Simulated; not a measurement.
# Cl8Pa2, r2SCAN: a self-consistent calculation at fixed positions

Program: an electronic-structure code (development build), plane waves with its own PAW datasets. The cell matches entry 4031206 of the Crystallography Open Database, at 0.998 times its volume per atom.

## Input

Lengths are in Å, energies in eV and positions fractional. Keys for the starting density, mixing and convergence are left out.

```yaml
crystal:
  lattice:
    - [-4.185414, 4.185414, 3.737744]
    - [4.185414, -4.185414, 3.737744]
    - [4.185414, 4.185414, -3.737744]
  atoms:
    - { symbol: Cl, position: [0.352, 0.795, 0.557] }
    - { symbol: Cl, position: [0.795, 0.738, 0.443] }
    - { symbol: Cl, position: [0.738, 0.795, 0.943] }
    - { symbol: Cl, position: [0.795, 0.352, 0.057] }
    - { symbol: Cl, position: [0.648, 0.205, 0.443] }
    - { symbol: Cl, position: [0.205, 0.648, 0.943] }
    - { symbol: Cl, position: [0.262, 0.205, 0.057] }
    - { symbol: Cl, position: [0.205, 0.262, 0.557] }
    - { symbol: Pa, position: [0.125, 0.875, 0.25] }
    - { symbol: Pa, position: [0.875, 0.125, 0.75] }
kpoints:
  mp_grid: { grid: [3, 3, 3], shift: [0.5, 0.5, 0.5] }
magnetization:
  spin_polarized: false
scf:
  occupations: { method: fermi_dirac }
  lower_state_search: "off"
hamiltonian:
  pseudopotentials: { kind: paw }
  xc: r2scan
basis:
  ecutwfc: 500
```

## Result

- Free energy: -36004.8338 eV per cell, -3600.4834 eV per atom (its zero depends on the PAW datasets)
- Energy extrapolated to zero smearing: -36004.5983 eV per cell
- Valence electrons: 82
- k-points at the start of the run: 6
- Spin: not polarised

Electrons near each atom are the smooth valence density's integral over a sphere (radii in Å: Cl 1.28, Pa 1.40). The spheres may overlap, only waves up to 11 Å⁻¹ are summed, and the values aren't ionic charges.

| Atom | Electrons |
|---|---|
| Cl 1 | 6.27 |
| Cl 2 | 6.27 |
| Cl 3 | 6.27 |
| Cl 4 | 6.27 |
| Cl 5 | 6.27 |
| Cl 6 | 6.27 |
| Cl 7 | 6.27 |
| Cl 8 | 6.27 |
| Pa 9 | 9.59 |
| Pa 10 | 9.59 |

Long-wave Fourier components of the smooth valence density, as its integral over the cell times exp(-iG·r), in electrons:

| h k l | d, Å | Re | Im |
|---|---|---|---|
| 0 1 0 | 5.576 | 11.6 | 0.00 |
| 0 1 -1 | 5.576 | -11.6 | 0.00 |
| 1 0 0 | 5.576 | 11.6 | 0.00 |
| 1 0 -1 | 5.576 | 11.6 | 0.00 |
| 1 -1 1 | 4.185 | -19.1 | 0.00 |
| 1 -1 -1 | 4.185 | 19.1 | 0.00 |
| 0 1 1 | 3.347 | -0.97 | 0.00 |
| 0 1 -2 | 3.347 | 0.97 | 0.00 |
| 1 0 1 | 3.347 | 0.97 | 0.00 |
| 1 0 -2 | 3.347 | 0.97 | 0.00 |
| 1 -2 0 | 3.347 | 0.97 | 0.00 |
| 1 -2 1 | 3.347 | 0.97 | 0.00 |
| 2 -1 0 | 3.347 | 0.97 | 0.00 |
| 2 -1 -1 | 3.347 | -0.97 | 0.00 |

This state isn't known to be the ground state.
